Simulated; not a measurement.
# Mo2Te2Co2, a composed functional: a self-consistent calculation at fixed positions

Program: an electronic-structure code (development build), plane waves with its own PAW datasets. The cell matches entry 1521136 of the Crystallography Open Database, at 0.993 times its volume per atom.

## Input

Lengths are in Å, energies in eV and positions fractional. Keys for the starting density, mixing and convergence are left out.

```yaml
crystal:
  lattice:
    - [5.229979, 0.0, 0.0]
    - [0.0, 5.039261, 0.0]
    - [0.0, 0.0, 8.820901]
  atoms:
    - { symbol: Mo, position: [0.0, 0.0, 0.5498], spin: 2.0 }
    - { symbol: Mo, position: [0.5, 0.5, 0.4502], spin: -2.0 }
    - { symbol: Te, position: [0.0, 0.0, 0.0127] }
    - { symbol: Te, position: [0.5, 0.5, 0.9873] }
    - { symbol: Co, position: [0.0, 0.5, 0.2725], spin: 3.0 }
    - { symbol: Co, position: [0.5, 0.0, 0.7275], spin: -3.0 }
kpoints:
  mp_grid: { grid: [4, 4, 2], shift: [0, 0, 0] }
magnetization:
  spin_polarized: true
scf:
  occupations: { method: fermi_dirac }
hamiltonian:
  pseudopotentials: { kind: paw }
  xc:
    exchange: pbe
    correlation: pbe
    exx: { coeff: 0.456, omega: 0.106 }
basis:
  ecutwfc: 420
```

## Result

- Free energy: -34132.7914 eV per cell, -5688.7986 eV per atom (its zero depends on the PAW datasets)
- Energy extrapolated to zero smearing: -34132.7773 eV per cell
- Valence electrons: 94
- k-points at the start of the run: 18
- Spin: collinear
- Total spin moment of the cell: about 0.1 μB

Electrons near each atom are the smooth valence density's integral over a sphere (radii in Å: Mo 1.40, Te 1.40, Co 1.39). The spheres may overlap, only waves up to 11 Å⁻¹ are summed, and the values aren't ionic charges. The spin moments are the program's own, from other spheres that don't overlap.

| Atom | Electrons | Spin moment, μB |
|---|---|---|
| Mo 1 | 12.12 | 3.85 |
| Mo 2 | 12.12 | -3.85 |
| Te 3 | 13.80 | -0.01 |
| Te 4 | 13.80 | 0.07 |
| Co 5 | 15.77 | 2.18 |
| Co 6 | 15.77 | -2.17 |

Long-wave Fourier components of the smooth valence density, as its integral over the cell times exp(-iG·r), in electrons:

| h k l | d, Å | Re | Im |
|---|---|---|---|
| 0 0 1 | 8.821 | 0.51 | 0.00 |
| 1 0 1 | 4.499 | 0.00 | -24.3 |
| 1 0 -1 | 4.499 | 0.00 | 24.3 |
| 0 0 2 | 4.410 | 13.0 | 0.00 |
| 0 1 1 | 4.376 | 0.00 | 32.9 |
| 0 1 -1 | 4.376 | 0.00 | -32.9 |
| 1 1 0 | 3.629 | 12.5 | 0.00 |
| 1 -1 0 | 3.629 | 12.5 | 0.00 |
| 1 0 2 | 3.372 | 0.00 | -5.70 |
| 1 0 -2 | 3.372 | 0.00 | 5.70 |
| 1 1 1 | 3.356 | 7.99 | 0.00 |
| 1 1 -1 | 3.356 | 7.99 | 0.00 |
| 1 -1 1 | 3.356 | 7.99 | 0.00 |
| 1 -1 -1 | 3.356 | 7.99 | 0.00 |

This state isn't known to be the ground state.
